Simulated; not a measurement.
# LuS2Na, a composed functional: a self-consistent calculation at fixed positions

Program: an electronic-structure code (development build), plane waves with its own PAW datasets. The cell matches entry 4030533 of the Crystallography Open Database, at 0.972 times its volume per atom.

## Input

Lengths are in Å, energies in eV and positions fractional. Keys for the starting density, mixing and convergence are left out.

```yaml
crystal:
  lattice:
    - [1.925575, 3.335193, 0.0]
    - [-1.925575, 3.335193, 0.0]
    - [0.0, -2.223459, 6.507516]
  atoms:
    - { symbol: Lu, position: [0.0, 0.0, 0.0] }
    - { symbol: S, position: [0.25716, 0.25716, 0.77148] }
    - { symbol: S, position: [0.74284, 0.74284, 0.22852] }
    - { symbol: Na, position: [0.5, 0.5, 0.5] }
kpoints:
  mp_grid: { grid: [3, 3, 2], shift: [0, 0, 0] }
magnetization:
  spin_polarized: false
scf:
  occupations: { method: fermi_dirac }
hamiltonian:
  pseudopotentials: { kind: paw }
  xc:
    exchange: hjs_pbesol
    correlation: pbesol
    exx: { coeff: 0.277, omega: 0.28 }
basis:
  ecutwfc: 420
```

## Result

The hybrid ran on the mesh above. Its free energy and density were then corrected to a 6×6×3 mesh, by adding the change that a PBEsol run showed between the two meshes.

- Free energy: -17915.6390 eV per cell, -4478.9097 eV per atom (its zero depends on the PAW datasets)
- Valence electrons: 46
- k-points at the start of the run: 8
- Spin: not polarised

Electrons near each atom are the smooth valence density's integral over a sphere (radii in Å: Lu 1.40, S 1.32, Na 1.40). The spheres may overlap, only waves up to 11 Å⁻¹ are summed, and the values aren't ionic charges.

| Atom | Electrons |
|---|---|
| Lu 1 | 22.88 |
| S 2 | 5.45 |
| S 3 | 5.45 |
| Na 4 | 8.31 |

Long-wave Fourier components of the smooth valence density, as its integral over the cell times exp(-iG·r), in electrons:

| h k l | d, Å | Re | Im |
|---|---|---|---|
| 0 0 1 | 6.508 | 15.7 | 0.00 |
| 0 1 0 | 3.288 | 10.8 | 0.00 |
| 1 0 0 | 3.288 | 10.8 | 0.00 |
| 1 1 -1 | 3.288 | 10.8 | 0.00 |
| 0 0 2 | 3.254 | 18.9 | 0.00 |
| 0 1 -1 | 3.156 | 18.6 | 0.00 |
| 1 1 0 | 3.156 | 18.6 | 0.00 |
| 1 0 -1 | 3.156 | 18.6 | 0.00 |
| 0 1 1 | 2.754 | 27.2 | 0.00 |
| 1 0 1 | 2.754 | 27.2 | 0.00 |
| 1 1 -2 | 2.754 | 27.2 | 0.00 |
| 0 1 -2 | 2.536 | 8.35 | 0.00 |
| 1 1 1 | 2.536 | 8.35 | 0.00 |
| 1 0 -2 | 2.536 | 8.35 | 0.00 |

This state isn't known to be the ground state.
